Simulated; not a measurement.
# Sr2Cl4O8, PBEsol: a self-consistent calculation at fixed positions

Program: an electronic-structure code (development build), plane waves with its own PAW datasets. The cell matches entry 2207380 of the Crystallography Open Database, at 0.981 times its volume per atom.

## Input

Lengths are in Å, energies in eV and positions fractional. Keys for the starting density, mixing and convergence are left out.

```yaml
crystal:
  lattice:
    - [5.94225, 0.0, 0.0]
    - [2.971125, -6.335807, 0.0]
    - [0.0, 0.0, -5.941058]
  atoms:
    - { symbol: Sr, position: [0.25, 0.5, 0.75] }
    - { symbol: Sr, position: [0.75, 0.5, 0.25] }
    - { symbol: Cl, position: [0.5746, 0.8508, 0.75] }
    - { symbol: Cl, position: [0.9254, 0.1492, 0.75] }
    - { symbol: Cl, position: [0.4254, 0.1492, 0.25] }
    - { symbol: Cl, position: [0.0746, 0.8508, 0.25] }
    - { symbol: O, position: [0.489, 0.7106, 0.8995] }
    - { symbol: O, position: [0.011, 0.2894, 0.8995] }
    - { symbol: O, position: [0.6996, 0.2894, 0.6005] }
    - { symbol: O, position: [0.8004, 0.7106, 0.6005] }
    - { symbol: O, position: [0.511, 0.2894, 0.1005] }
    - { symbol: O, position: [0.989, 0.7106, 0.1005] }
    - { symbol: O, position: [0.3004, 0.7106, 0.3995] }
    - { symbol: O, position: [0.1996, 0.2894, 0.3995] }
kpoints:
  mp_grid: { grid: [4, 3, 3], shift: [0.0, 0.0, 0.0] }
magnetization:
  spin_polarized: false
scf:
  occupations: { method: fermi_dirac }
  lower_state_search: "off"
hamiltonian:
  pseudopotentials: { kind: paw }
  xc: pbesol
basis:
  ecutwfc: 420
```

## Result

- Free energy: -15706.6782 eV per cell, -1121.9056 eV per atom (its zero depends on the PAW datasets)
- Energy extrapolated to zero smearing: -15706.6782 eV per cell
- Valence electrons: 96
- k-points at the start of the run: 14
- Spin: not polarised

Electrons near each atom are the smooth valence density's integral over a sphere (radii in Å: Sr 1.40, Cl 1.28, O 0.95). The spheres may overlap, only waves up to 11 Å⁻¹ are summed, and the values aren't ionic charges.

| Atom | Electrons |
|---|---|
| Sr 1 | 8.03 |
| Sr 2 | 8.03 |
| Cl 3 | 7.44 |
| Cl 4 | 7.44 |
| Cl 5 | 7.44 |
| Cl 6 | 7.44 |
| O 7 | 5.78 |
| O 8 | 5.78 |
| O 9 | 5.78 |
| O 10 | 5.78 |
| O 11 | 5.78 |
| O 12 | 5.78 |
| O 13 | 5.78 |
| O 14 | 5.78 |

Long-wave Fourier components of the smooth valence density, as its integral over the cell times exp(-iG·r), in electrons:

| h k l | d, Å | Re | Im |
|---|---|---|---|
| 0 1 0 | 6.336 | -13.3 | 0.00 |
| 1 0 1 | 3.988 | -6.25 | 0.00 |
| 1 0 -1 | 3.988 | 6.25 | 0.00 |
| 1 1 1 | 3.988 | 6.25 | 0.00 |
| 1 1 -1 | 3.988 | -6.25 | 0.00 |
| 0 2 0 | 3.168 | -26.1 | 0.00 |
| 1 -1 1 | 2.979 | -26.5 | 0.00 |
| 1 -1 -1 | 2.979 | 26.5 | 0.00 |
| 1 2 1 | 2.979 | 26.5 | 0.00 |
| 1 2 -1 | 2.979 | -26.5 | 0.00 |
| 2 1 0 | 2.971 | 8.53 | 0.00 |
| 0 0 2 | 2.970 | -11.1 | 0.00 |
| 2 0 0 | 2.690 | 1.37 | 0.00 |
| 2 2 0 | 2.690 | 1.37 | 0.00 |

This state isn't known to be the ground state.
